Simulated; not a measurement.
# IrO5Ba2Sr, a composed functional: a self-consistent calculation at fixed positions

Program: an electronic-structure code (development build), plane waves with its own PAW datasets. The cell is a crystal's, with a point defect. It was generated, and needn't be a real material.

## Input

Lengths are in Å, energies in eV and positions fractional. Keys for the starting density, mixing and convergence are left out.

```yaml
crystal:
  lattice:
    - [6.008228, 0.01238, 0.015978]
    - [2.971188, 5.323654, 0.025025]
    - [2.977096, 1.777536, 4.943512]
  atoms:
    - { symbol: Ir, position: [0.519761, 0.505196, 0.487934] }
    - { symbol: O, position: [0.73821, 0.729344, 0.268054] }
    - { symbol: O, position: [0.26428, 0.713853, 0.733638] }
    - { symbol: O, position: [0.725016, 0.263002, 0.742796] }
    - { symbol: O, position: [0.284173, 0.274701, 0.727604] }
    - { symbol: O, position: [0.708872, 0.288565, 0.27259] }
    - { symbol: Ba, position: [0.259974, 0.243444, 0.243767] }
    - { symbol: Ba, position: [0.755916, 0.745766, 0.755124] }
    - { symbol: Sr, position: [0.013077, 0.003491, 0.007914] }
kpoints:
  mp_grid: { grid: [2, 2, 2], shift: [0, 0, 0] }
magnetization:
  spin_polarized: false
scf:
  occupations: { method: gaussian, width: 0.0149 }
hamiltonian:
  pseudopotentials: { kind: paw }
  xc:
    exchange: pbe
    correlation: pbe
    exx: { coeff: 0.296, omega: 0.124 }
basis:
  ecutwfc: 420
```

## Result

The hybrid ran on the mesh above. Its free energy and density were then corrected to a 4×4×4 mesh, by adding the change that a PBE run showed between the two meshes.

- Free energy: -30234.5909 eV per cell, -3359.3990 eV per atom (its zero depends on the PAW datasets)
- Valence electrons: 77
- k-points at the start of the run: 8
- Spin: not polarised

Electrons near each atom are the smooth valence density's integral over a sphere (radii in Å: Ir 1.40, O 0.95, Ba 1.40, Sr 1.40). The spheres may overlap, only waves up to 11 Å⁻¹ are summed, and the values aren't ionic charges.

| Atom | Electrons |
|---|---|
| Ir 1 | 16.67 |
| O 2 | 5.74 |
| O 3 | 5.68 |
| O 4 | 5.66 |
| O 5 | 5.70 |
| O 6 | 5.75 |
| Ba 7 | 7.31 |
| Ba 8 | 7.30 |
| Sr 9 | 8.26 |

Long-wave Fourier components of the smooth valence density, as its integral over the cell times exp(-iG·r), in electrons:

| h k l | d, Å | Re | Im |
|---|---|---|---|
| 0 1 0 | 4.999 | -10.9 | -5.33 |
| 1 0 0 | 4.943 | -10.8 | 6.50 |
| 0 0 1 | 4.930 | -8.85 | 4.37 |
| 1 1 1 | 4.926 | -11.2 | 5.59 |
| 0 1 1 | 4.323 | 14.0 | -0.27 |
| 1 0 1 | 4.272 | 24.1 | -1.83 |
| 1 1 0 | 4.264 | 13.5 | -0.36 |
| 1 -1 0 | 3.059 | 18.0 | -4.12 |
| 1 2 1 | 3.048 | 8.82 | -1.32 |
| 0 1 -1 | 3.031 | 17.2 | 0.11 |
| 1 0 -1 | 3.024 | 8.16 | -2.11 |
| 1 1 2 | 3.019 | 17.2 | -2.61 |
| 2 1 1 | 3.004 | 16.9 | -2.19 |
| 0 2 1 | 2.618 | -2.02 | -4.64 |

This state isn't known to be the ground state.
